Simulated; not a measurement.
# O, BLYP: a self-consistent calculation at fixed positions

Program: an electronic-structure code (development build), plane waves with its own PAW datasets. The system is an isolated atom, molecule or cluster in a periodic box.

## Input

Lengths are in Å, energies in eV and positions fractional. Keys for the starting density, mixing and convergence are left out.

```yaml
crystal:
  lattice:
    - [11.703671, 0.0, 0.0]
    - [0.0, 9.744835, 0.0]
    - [0.0, 0.0, 10.358691]
  atoms:
    - { symbol: O, position: [0.665529, 0.300019, 0.808277] }
kpoints:
  mp_grid: { grid: [1, 1, 1], shift: [0.0, 0.0, 0.0] }
magnetization:
  spin_polarized: false
scf:
  occupations: { method: gaussian, width: 0.0112 }
  lower_state_search: "off"
hamiltonian:
  pseudopotentials: { kind: paw }
  xc: blyp
basis:
  ecutwfc: 420
```

## Result

- Free energy: -562.1096 eV per cell, -562.1096 eV per atom (its zero depends on the PAW datasets)
- Energy extrapolated to zero smearing: -562.1009 eV per cell
- Valence electrons: 6
- k-points at the start of the run: 1
- Spin: not polarised

Electrons near each atom are the smooth valence density's integral over a sphere (radii in Å: O 0.95). The spheres may overlap, only waves up to 11 Å⁻¹ are summed, and the values aren't ionic charges.

| Atom | Electrons |
|---|---|
| O 1 | 4.99 |

Long-wave Fourier components of the smooth valence density, as its integral over the cell times exp(-iG·r), in electrons:

| h k l | d, Å | Re | Im |
|---|---|---|---|
| 1 0 0 | 11.704 | -2.96 | 5.04 |
| 0 0 1 | 10.359 | 2.08 | 5.42 |
| 0 1 0 | 9.745 | -1.79 | -5.49 |
| 1 0 1 | 7.757 | -5.58 | -0.93 |
| 1 0 -1 | 7.757 | 3.53 | 4.42 |
| 1 1 0 | 7.489 | 5.50 | 1.21 |
| 1 -1 0 | 7.489 | -3.74 | -4.21 |
| 0 1 1 | 7.098 | 4.35 | -3.52 |
| 0 1 -1 | 7.098 | -5.58 | -0.29 |
| 1 1 1 | 6.069 | 0.81 | 5.39 |
| 1 1 -1 | 6.069 | 3.00 | -4.55 |
| 1 -1 1 | 6.069 | 2.51 | -4.84 |
| 1 -1 -1 | 6.069 | -5.11 | 1.92 |
| 2 0 0 | 5.852 | -2.64 | -4.73 |

This state isn't known to be the ground state.
